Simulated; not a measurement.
# TiGa3, r2SCAN: a self-consistent calculation at fixed positions

Program: an electronic-structure code (development build), plane waves with its own PAW datasets. The cell is a known structure type with other elements put in, at an estimated volume. It was generated, and needn't be a real material.

## Input

Lengths are in Å, energies in eV and positions fractional. Keys for the starting density, mixing and convergence are left out.

```yaml
crystal:
  lattice:
    - [0.0, 3.726523, 0.0]
    - [3.726523, 0.0, 0.0]
    - [1.863262, 1.863262, -4.272347]
  atoms:
    - { symbol: Ti, position: [0.0, 0.0, 0.0] }
    - { symbol: Ga, position: [0.75, 0.25, 0.5] }
    - { symbol: Ga, position: [0.25, 0.75, 0.5] }
    - { symbol: Ga, position: [0.5, 0.5, 0.0] }
kpoints:
  mp_grid: { grid: [5, 5, 4], shift: [0.5, 0.5, 0.0] }
magnetization:
  spin_polarized: false
scf:
  occupations: { method: methfessel_paxton, width: 0.1094 }
  lower_state_search: "off"
hamiltonian:
  pseudopotentials: { kind: paw }
  xc: r2scan
basis:
  ecutwfc: 500
```

## Result

- Free energy: -13876.7350 eV per cell, -3469.1837 eV per atom (its zero depends on the PAW datasets)
- Energy extrapolated to zero smearing: -13876.7347 eV per cell
- Valence electrons: 51
- k-points at the start of the run: 33
- Spin: not polarised

Electrons near each atom are the smooth valence density's integral over a sphere (radii in Å: Ti 1.40, Ga 1.40). The spheres may overlap, only waves up to 11 Å⁻¹ are summed, and the values aren't ionic charges.

| Atom | Electrons |
|---|---|
| Ti 1 | 10.95 |
| Ga 2 | 12.27 |
| Ga 3 | 12.27 |
| Ga 4 | 12.24 |

Long-wave Fourier components of the smooth valence density, as its integral over the cell times exp(-iG·r), in electrons:

| h k l | d, Å | Re | Im |
|---|---|---|---|
| 0 0 1 | 4.272 | -1.50 | 0.00 |
| 0 1 0 | 3.416 | -1.67 | 0.00 |
| 1 0 0 | 3.416 | -1.67 | 0.00 |
| 0 1 1 | 3.416 | -1.66 | 0.00 |
| 1 0 1 | 3.416 | -1.66 | 0.00 |
| 1 1 1 | 2.635 | -1.96 | 0.00 |
| 1 -1 0 | 2.635 | -1.96 | 0.00 |
| 0 1 -1 | 2.263 | -2.12 | 0.00 |
| 1 0 -1 | 2.263 | -2.12 | 0.00 |
| 0 1 2 | 2.263 | -2.12 | 0.00 |
| 1 0 2 | 2.263 | -2.12 | 0.00 |
| 1 1 0 | 2.243 | 28.1 | 0.00 |
| 1 1 2 | 2.243 | 28.1 | 0.00 |
| 1 -1 1 | 2.243 | 28.1 | 0.00 |

This state isn't known to be the ground state.
